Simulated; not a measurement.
# Ag3Te3As3, a composed functional: a self-consistent calculation at fixed positions

Program: an electronic-structure code (development build), plane waves with its own PAW datasets. The cell is a known structure type with other elements put in, at an estimated volume, with no exact symmetry. It was generated, and needn't be a real material.

## Input

Lengths are in Å, energies in eV and positions fractional. Keys for the starting density, mixing and convergence are left out.

```yaml
crystal:
  lattice:
    - [7.6505078, -0.00866294, -0.00044803]
    - [-3.83275613, 6.63498177, -0.00550539]
    - [-0.00026516, -0.00392154, 4.52972118]
  atoms:
    - { symbol: Ag, position: [0.248243, 0.008147, 0.990765] }
    - { symbol: Ag, position: [0.759791, 0.727099, 0.093865] }
    - { symbol: Ag, position: [0.029841, 0.233604, 0.994243] }
    - { symbol: Te, position: [0.600468, 0.982105, 0.45031] }
    - { symbol: Te, position: [0.460009, 0.455931, 0.469334] }
    - { symbol: Te, position: [0.963574, 0.562693, 0.436624] }
    - { symbol: As, position: [0.407755, 0.761788, 0.997396] }
    - { symbol: As, position: [0.666699, 0.28947, 0.979992] }
    - { symbol: As, position: [0.993948, 0.986321, 0.486036] }
kpoints:
  mp_grid: { grid: [3, 3, 4], shift: [0.0, 0.0, 0.5] }
magnetization:
  spin_polarized: false
scf:
  occupations: { method: fermi_dirac }
  lower_state_search: "off"
hamiltonian:
  pseudopotentials: { kind: paw }
  xc:
    exchange: { pbe: { weight: 1.0, kappa: 1.022, mu: 0.2105 } }
    correlation: pbesol
basis:
  ecutwfc: 420
```

## Result

- Free energy: -58319.7882 eV per cell, -6479.9765 eV per atom (its zero depends on the PAW datasets)
- Energy extrapolated to zero smearing: -58319.7080 eV per cell
- Valence electrons: 150
- k-points at the start of the run: 18
- Spin: not polarised

Electrons near each atom are the smooth valence density's integral over a sphere (radii in Å: Ag 1.40, Te 1.40, As 1.40). The spheres may overlap, only waves up to 11 Å⁻¹ are summed, and the values aren't ionic charges.

| Atom | Electrons |
|---|---|
| Ag 1 | 17.94 |
| Ag 2 | 18.03 |
| Ag 3 | 17.87 |
| Te 4 | 14.02 |
| Te 5 | 13.94 |
| Te 6 | 13.92 |
| As 7 | 13.84 |
| As 8 | 13.68 |
| As 9 | 13.80 |

Long-wave Fourier components of the smooth valence density, as its integral over the cell times exp(-iG·r), in electrons:

| h k l | d, Å | Re | Im |
|---|---|---|---|
| 1 -1 0 | 6.633 | 10.9 | -2.60 |
| 0 1 0 | 6.631 | 15.2 | 3.67 |
| 1 0 0 | 6.620 | 2.41 | 9.50 |
| 0 0 1 | 4.530 | 21.4 | -17.5 |
| 1 -2 0 | 3.831 | 0.71 | -1.16 |
| 2 -1 0 | 3.825 | 13.1 | -2.96 |
| 1 1 0 | 3.824 | 0.56 | -22.7 |
| 0 1 -1 | 3.743 | -0.80 | -9.23 |
| 1 -1 1 | 3.742 | -5.11 | -8.10 |
| 1 0 -1 | 3.740 | -12.5 | -6.63 |
| 1 -1 -1 | 3.739 | -3.58 | 3.77 |
| 0 1 1 | 3.737 | 21.6 | -2.54 |
| 1 0 1 | 3.737 | 8.02 | -9.07 |
| 2 -2 0 | 3.317 | 10.0 | -1.28 |

This state isn't known to be the ground state.
